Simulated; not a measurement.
# Y2C4, a composed functional: a self-consistent calculation at fixed positions

Program: an electronic-structure code (development build), plane waves with its own PAW datasets. The cell is disordered. It was generated, and needn't be a real material.

## Input

Lengths are in Å, energies in eV and positions fractional. Keys for the starting density, mixing and convergence are left out.

```yaml
crystal:
  lattice:
    - [4.471462, -0.581, -0.254819]
    - [-0.088278, 3.98047, 0.353817]
    - [-0.06363, -0.208955, 4.985966]
  atoms:
    - { symbol: "Y", position: [0.551385, 0.541258, 0.643283] }
    - { symbol: "Y", position: [0.956919, 0.179122, 0.091026] }
    - { symbol: C, position: [0.607859, 0.608503, 0.144146] }
    - { symbol: C, position: [0.869196, 0.108011, 0.585597] }
    - { symbol: C, position: [0.224462, 0.98041, 0.603806] }
    - { symbol: C, position: [0.415076, 0.953211, 0.963676] }
kpoints:
  mp_grid: { grid: [4, 5, 4], shift: [0.0, 0.0, 0.0] }
magnetization:
  spin_polarized: false
scf:
  occupations: { method: fermi_dirac }
  lower_state_search: "off"
hamiltonian:
  pseudopotentials: { kind: paw }
  xc: { exchange: r2scan, correlation: pbe }
total_charge: -2
basis:
  ecutwfc: 500
```

## Result

- Free energy: -8700.9604 eV per cell, -1450.1601 eV per atom (its zero depends on the PAW datasets)
- Energy extrapolated to zero smearing: -8700.9139 eV per cell
- Valence electrons: 40
- k-points at the start of the run: 42
- Spin: not polarised

Electrons near each atom are the smooth valence density's integral over a sphere (radii in Å: Y 1.40, C 1.06). The spheres may overlap, only waves up to 11 Å⁻¹ are summed, and the values aren't ionic charges.

| Atom | Electrons |
|---|---|
| Y 1 | 9.24 |
| Y 2 | 9.14 |
| C 3 | 3.67 |
| C 4 | 3.80 |
| C 5 | 3.69 |
| C 6 | 3.68 |

Long-wave Fourier components of the smooth valence density, as its integral over the cell times exp(-iG·r), in electrons:

| h k l | d, Å | Re | Im |
|---|---|---|---|
| 0 0 1 | 4.977 | 1.53 | 3.75 |
| 1 0 0 | 4.454 | -2.60 | 4.17 |
| 0 1 0 | 3.946 | 2.19 | -3.22 |
| 1 0 -1 | 3.417 | 1.50 | 5.56 |
| 1 0 1 | 3.229 | 4.26 | -4.69 |
| 1 -1 0 | 3.206 | 6.91 | 4.51 |
| 0 1 1 | 3.151 | 0.78 | -3.37 |
| 0 1 -1 | 3.037 | 4.73 | -1.34 |
| 1 -1 -1 | 2.788 | -6.01 | 2.16 |
| 1 1 0 | 2.753 | 8.99 | -11.6 |
| 1 -1 1 | 2.611 | -0.03 | 4.03 |
| 0 0 2 | 2.489 | 3.51 | -12.2 |
| 1 1 -1 | 2.418 | -2.52 | -4.22 |
| 1 1 1 | 2.400 | -2.79 | -0.48 |

This state isn't known to be the ground state.
